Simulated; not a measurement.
# W2Ni2I6, r2SCAN: a self-consistent calculation at fixed positions

Program: an electronic-structure code (development build), plane waves with its own PAW datasets. The cell is a known structure type with other elements put in, at an estimated volume. It was generated, and needn't be a real material.

## Input

Lengths are in Å, energies in eV and positions fractional. Keys for the starting density, mixing and convergence are left out.

```yaml
crystal:
  lattice:
    - [7.487626, 0.0, 0.0]
    - [-3.743813, 6.484477, 0.0]
    - [0.0, 0.0, 6.272744]
  atoms:
    - { symbol: W, position: [0.3333, 0.6667, 0.75] }
    - { symbol: W, position: [0.6666, 0.3333, 0.25] }
    - { symbol: Ni, position: [0.0, 0.0, 0.0] }
    - { symbol: Ni, position: [0.0, 0.0, 0.5] }
    - { symbol: I, position: [0.15948, 0.31895, 0.25] }
    - { symbol: I, position: [0.84053, 0.15948, 0.75] }
    - { symbol: I, position: [0.68105, 0.84053, 0.25] }
    - { symbol: I, position: [0.84052, 0.68105, 0.75] }
    - { symbol: I, position: [0.15947, 0.84052, 0.25] }
    - { symbol: I, position: [0.31895, 0.15947, 0.75] }
kpoints:
  mp_grid: { grid: [3, 3, 3], shift: [0.0, 0.0, 0.5] }
magnetization:
  spin_polarized: false
scf:
  occupations: { method: fermi_dirac, width: 0.0347 }
  lower_state_search: "off"
hamiltonian:
  pseudopotentials: { kind: paw }
  xc: r2scan
basis:
  ecutwfc: 500
```

## Result

- Free energy: -77636.1825 eV per cell, -7763.6182 eV per atom (its zero depends on the PAW datasets)
- Energy extrapolated to zero smearing: -77636.1465 eV per cell
- Valence electrons: 166
- k-points at the start of the run: 8
- Spin: not polarised

Electrons near each atom are the smooth valence density's integral over a sphere (radii in Å: W 1.40, Ni 1.38, I 1.40). The spheres may overlap, only waves up to 11 Å⁻¹ are summed, and the values aren't ionic charges.

| Atom | Electrons |
|---|---|
| W 1 | 11.70 |
| W 2 | 11.70 |
| Ni 3 | 17.71 |
| Ni 4 | 17.71 |
| I 5 | 15.09 |
| I 6 | 15.09 |
| I 7 | 15.09 |
| I 8 | 15.09 |
| I 9 | 15.09 |
| I 10 | 15.09 |

Long-wave Fourier components of the smooth valence density, as its integral over the cell times exp(-iG·r), in electrons:

| h k l | d, Å | Re | Im |
|---|---|---|---|
| 0 1 0 | 6.484 | 41.3 | 0.00 |
| 1 0 0 | 6.484 | 41.3 | 0.00 |
| 1 -1 0 | 6.484 | 41.3 | 0.00 |
| 0 1 1 | 4.508 | 2.95 | 0.00 |
| 0 1 -1 | 4.508 | -2.95 | 0.00 |
| 1 0 1 | 4.508 | -2.95 | 0.01 |
| 1 0 -1 | 4.508 | 2.95 | -0.01 |
| 1 -1 1 | 4.508 | 2.95 | -0.01 |
| 1 -1 -1 | 4.508 | -2.95 | 0.01 |
| 1 1 0 | 3.744 | 24.1 | 0.01 |
| 1 -2 0 | 3.744 | 24.1 | 0.01 |
| 2 -1 0 | 3.744 | 24.1 | 0.01 |
| 0 2 0 | 3.242 | -11.5 | 0.00 |
| 2 0 0 | 3.242 | -11.5 | 0.00 |

This state isn't known to be the ground state.
